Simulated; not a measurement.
# ReSnMn, PBE: a self-consistent calculation at fixed positions

Program: an electronic-structure code (development build), plane waves with its own PAW datasets. The cell is a known structure type with other elements put in, then strained and with its atoms displaced. It was generated, and needn't be a real material.

## Input

Lengths are in Å, energies in eV and positions fractional. Keys for the starting density, mixing and convergence are left out.

```yaml
crystal:
  lattice:
    - [0.017018, 3.240598, 3.235001]
    - [3.216527, -0.047319, 3.299338]
    - [3.249767, 3.338175, -0.080559]
  atoms:
    - { symbol: Re, position: [0.912211, 0.030175, 0.049337] }
    - { symbol: Sn, position: [0.545568, 0.501511, 0.550235] }
    - { symbol: Mn, position: [0.210118, 0.26245, 0.285296] }
kpoints:
  mp_grid: { grid: [5, 5, 5], shift: [0.0, 0.0, 0.0] }
magnetization:
  spin_polarized: false
scf:
  occupations: { method: fermi_dirac }
  lower_state_search: "off"
hamiltonian:
  pseudopotentials: { kind: paw }
  xc: pbe
basis:
  ecutwfc: 420
```

## Result

- Free energy: -20787.5093 eV per cell, -6929.1698 eV per atom (its zero depends on the PAW datasets)
- Energy extrapolated to zero smearing: -20787.4640 eV per cell
- Valence electrons: 44
- k-points at the start of the run: 63
- Spin: not polarised

Electrons near each atom are the smooth valence density's integral over a sphere (radii in Å: Re 1.40, Sn 1.40, Mn 1.40). The spheres may overlap, only waves up to 11 Å⁻¹ are summed, and the values aren't ionic charges.

| Atom | Electrons |
|---|---|
| Re 1 | 13.16 |
| Sn 2 | 12.21 |
| Mn 3 | 14.40 |

Long-wave Fourier components of the smooth valence density, as its integral over the cell times exp(-iG·r), in electrons:

| h k l | d, Å | Re | Im |
|---|---|---|---|
| 0 0 1 | 3.868 | -2.19 | -11.7 |
| 0 1 0 | 3.816 | -0.71 | -13.6 |
| 1 1 1 | 3.747 | 2.65 | 17.7 |
| 1 0 0 | 3.720 | 2.17 | -3.34 |
| 1 0 1 | 3.310 | 4.92 | -3.11 |
| 1 1 0 | 3.305 | 5.91 | -1.24 |
| 0 1 1 | 3.224 | 5.45 | -3.75 |
| 0 1 -1 | 2.392 | 20.9 | 3.94 |
| 1 1 2 | 2.328 | 17.7 | -8.85 |
| 1 0 -1 | 2.313 | 17.5 | 8.44 |
| 1 2 1 | 2.303 | 19.3 | -5.52 |
| 1 -1 0 | 2.292 | 18.1 | 4.90 |
| 2 1 1 | 2.289 | 16.8 | 0.11 |
| 1 0 2 | 2.025 | 2.81 | 11.2 |

This state isn't known to be the ground state.
